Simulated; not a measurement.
# Ni4CeCd, r2SCAN: a self-consistent calculation at fixed positions

Program: an electronic-structure code (development build), plane waves with its own PAW datasets. The cell is a slab in vacuum. It was generated, and needn't be a real material.

## Input

Lengths are in Å, energies in eV and positions fractional. Keys for the starting density, mixing and convergence are left out.

```yaml
crystal:
  lattice:
    - [5.069184, 0.0, 0.0]
    - [2.559904, 4.367498, 0.0]
    - [0.0, 0.0, 14.140347]
  atoms:
    - { symbol: Ni, position: [0.703948, 0.672601, 0.053166] }
    - { symbol: Ni, position: [0.204736, 0.680613, 0.056858] }
    - { symbol: Ni, position: [0.843591, 0.867613, 0.194478] }
    - { symbol: Ni, position: [0.668351, 0.179838, 0.055004] }
    - { symbol: Ce, position: [0.523886, 0.529418, 0.240642] }
    - { symbol: Cd, position: [0.19904, 0.166377, 0.172415] }
kpoints:
  mp_grid: { grid: [4, 4, 1], shift: [0.5, 0.0, 0.0] }
magnetization:
  spin_polarized: false
scf:
  occupations: { method: fermi_dirac }
  lower_state_search: standard
hamiltonian:
  pseudopotentials: { kind: paw }
  xc: r2scan
basis:
  ecutwfc: 500
```

## Result

- Free energy: -38234.8761 eV per cell, -6372.4794 eV per atom (its zero depends on the PAW datasets)
- Energy extrapolated to zero smearing: -38234.6803 eV per cell
- Valence electrons: 104
- k-points at the start of the run: 8
- Spin: not polarised

Electrons near each atom are the smooth valence density's integral over a sphere (radii in Å: Ni 1.38, Ce 1.40, Cd 1.40). The spheres may overlap, only waves up to 11 Å⁻¹ are summed, and the values aren't ionic charges.

| Atom | Electrons |
|---|---|
| Ni 1 | 17.43 |
| Ni 2 | 17.45 |
| Ni 3 | 17.55 |
| Ni 4 | 17.45 |
| Ce 5 | 9.31 |
| Cd 6 | 18.78 |

Long-wave Fourier components of the smooth valence density, as the integral over the cell of the density times exp(-iG·r), in electrons:

| h k l | d, Å | Re | Im |
|---|---|---|---|
| 0 0 1 | 14.140 | 66.1 | -63.3 |
| 0 0 2 | 7.070 | 6.05 | -60.0 |
| 0 0 3 | 4.713 | -7.82 | -23.5 |
| 1 1 0 | 4.395 | 1.79 | 12.7 |
| 1 0 0 | 4.373 | -0.99 | 12.2 |
| 0 1 0 | 4.367 | 4.51 | 12.6 |
| 1 1 1 | 4.197 | 8.66 | 13.4 |
| 1 1 -1 | 4.197 | -2.45 | 7.50 |
| 1 0 1 | 4.178 | 1.45 | 6.79 |
| 1 0 -1 | 4.178 | -6.43 | 13.3 |
| 0 1 1 | 4.173 | 4.49 | 2.55 |
| 0 1 -1 | 4.173 | -4.36 | 18.1 |
| 1 1 2 | 3.733 | 16.7 | 9.41 |
| 1 1 -2 | 3.733 | 2.15 | 2.29 |

This state isn't known to be the ground state. Spin polarisation was switched off, and a magnetic state may lie much lower.
